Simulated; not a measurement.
# Co2ScSn, PBE: a self-consistent calculation at fixed positions

Program: an electronic-structure code (development build), plane waves with its own PAW datasets. The cell is a slab in vacuum. It was generated, and needn't be a real material.

## Input

Lengths are in Å, energies in eV and positions fractional. Keys for the starting density, mixing and convergence are left out.

```yaml
crystal:
  lattice:
    - [4.310667, 0.0, 0.0]
    - [-0.018311, 4.379689, 0.0]
    - [0.0, 0.0, 14.794597]
  atoms:
    - { symbol: Co, position: [0.66515, 0.907269, 0.151879] }
    - { symbol: Co, position: [0.147309, 0.39352, 0.138452] }
    - { symbol: Sc, position: [0.652859, 0.36348, 0.05081] }
    - { symbol: Sn, position: [0.150461, 0.858944, 0.03765] }
kpoints:
  mp_grid: { grid: [4, 4, 1], shift: [0.5, 0.5, 0.0] }
magnetization:
  spin_polarized: false
scf:
  occupations: { method: fermi_dirac }
  lower_state_search: "off"
hamiltonian:
  pseudopotentials: { kind: paw }
  xc: pbe
basis:
  ecutwfc: 420
```

## Result

- Free energy: -18409.5432 eV per cell, -4602.3858 eV per atom (its zero depends on the PAW datasets)
- Energy extrapolated to zero smearing: -18409.4649 eV per cell
- Valence electrons: 59
- k-points at the start of the run: 8
- Spin: not polarised

Electrons near each atom are the smooth valence density's integral over a sphere (radii in Å: Co 1.39, Sc 1.40, Sn 1.40). The spheres may overlap, only waves up to 11 Å⁻¹ are summed, and the values aren't ionic charges.

| Atom | Electrons |
|---|---|
| Co 1 | 16.29 |
| Co 2 | 16.45 |
| Sc 3 | 9.69 |
| Sn 4 | 12.36 |

Long-wave Fourier components of the smooth valence density, as its integral over the cell times exp(-iG·r), in electrons:

| h k l | d, Å | Re | Im |
|---|---|---|---|
| 0 0 1 | 14.795 | 43.9 | -33.1 |
| 0 0 2 | 7.397 | 11.1 | -42.7 |
| 0 0 3 | 4.931 | -14.1 | -26.4 |
| 0 1 0 | 4.380 | 2.13 | 1.04 |
| 1 0 0 | 4.311 | 2.94 | -1.07 |
| 0 1 1 | 4.199 | 0.68 | -0.07 |
| 0 1 -1 | 4.199 | 1.60 | 1.93 |
| 1 0 1 | 4.138 | 4.41 | -2.86 |
| 1 0 -1 | 4.138 | 1.49 | -1.67 |
| 0 1 2 | 3.769 | -1.76 | 1.13 |
| 0 1 -2 | 3.769 | 0.94 | 1.11 |
| 1 0 2 | 3.724 | 3.13 | -5.75 |
| 1 0 -2 | 3.724 | 2.04 | -2.69 |
| 0 0 4 | 3.699 | -16.4 | -1.98 |

This state isn't known to be the ground state.
